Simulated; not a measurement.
# Ta2O6Ag2, a composed functional: a self-consistent calculation at fixed positions

Program: an electronic-structure code (development build), plane waves with its own PAW datasets. The cell is a slab in vacuum. It was generated, and needn't be a real material.

## Input

Lengths are in Å, energies in eV and positions fractional. Keys for the starting density, mixing and convergence are left out.

```yaml
crystal:
  lattice:
    - [5.644922, 0.0, 0.0]
    - [-2.831412, 4.958107, 0.0]
    - [0.0, 0.0, 12.167553]
  atoms:
    - { symbol: Ta, position: [0.207892, 0.802693, 0.229431] }
    - { symbol: Ta, position: [0.512962, 0.441434, 0.034536] }
    - { symbol: O, position: [0.859011, 0.643233, 0.152917] }
    - { symbol: O, position: [0.074952, 0.469928, 0.314452] }
    - { symbol: O, position: [0.308413, 0.6334, 0.113056] }
    - { symbol: O, position: [0.326816, 0.147295, 0.128359] }
    - { symbol: O, position: [0.55475, 0.980514, 0.303056] }
    - { symbol: O, position: [0.042407, 0.958189, 0.349307] }
    - { symbol: Ag, position: [0.53591, 0.466832, 0.323083] }
    - { symbol: Ag, position: [0.870678, 0.134996, 0.137715] }
kpoints:
  mp_grid: { grid: [4, 4, 1], shift: [0.0, 0.0, 0.0] }
magnetization:
  spin_polarized: false
scf:
  occupations: { method: cold, width: 0.0975 }
  lower_state_search: "off"
hamiltonian:
  pseudopotentials: { kind: paw }
  xc: { exchange: { rpw86: 0.71, slater: 0.29 }, correlation: pbe }
basis:
  ecutwfc: 420
```

## Result

- Free energy: -38297.4733 eV per cell, -3829.7473 eV per atom (its zero depends on the PAW datasets)
- Energy extrapolated to zero smearing: -38297.4766 eV per cell
- Valence electrons: 100
- k-points at the start of the run: 10
- Spin: not polarised

Electrons near each atom are the smooth valence density's integral over a sphere (radii in Å: Ta 1.40, O 0.95, Ag 1.40). The spheres may overlap, only waves up to 11 Å⁻¹ are summed, and the values aren't ionic charges.

| Atom | Electrons |
|---|---|
| Ta 1 | 11.89 |
| Ta 2 | 11.03 |
| O 3 | 5.61 |
| O 4 | 5.49 |
| O 5 | 5.62 |
| O 6 | 5.68 |
| O 7 | 5.52 |
| O 8 | 5.35 |
| Ag 9 | 17.65 |
| Ag 10 | 17.74 |

Long-wave Fourier components of the smooth valence density, as the integral over the cell of the density times exp(-iG·r), in electrons:

| h k l | d, Å | Re | Im |
|---|---|---|---|
| 0 0 1 | 12.168 | 21.3 | -74.3 |
| 0 0 2 | 6.084 | -25.1 | -13.9 |
| 0 1 0 | 4.958 | -9.14 | -4.76 |
| 1 -1 0 | 4.910 | 10.1 | -2.36 |
| 1 0 0 | 4.902 | -7.39 | -0.95 |
| 0 1 1 | 4.591 | 0.26 | -3.31 |
| 0 1 -1 | 4.591 | 0.66 | -9.55 |
| 1 -1 1 | 4.553 | -0.71 | 3.01 |
| 1 -1 -1 | 4.553 | 2.05 | 7.52 |
| 1 0 1 | 4.547 | -0.95 | 3.37 |
| 1 0 -1 | 4.547 | 2.33 | 0.36 |
| 0 0 3 | 4.056 | 7.83 | -8.43 |
| 0 1 2 | 3.843 | -8.81 | -18.1 |
| 0 1 -2 | 3.843 | 1.44 | 3.48 |

This state isn't known to be the ground state.
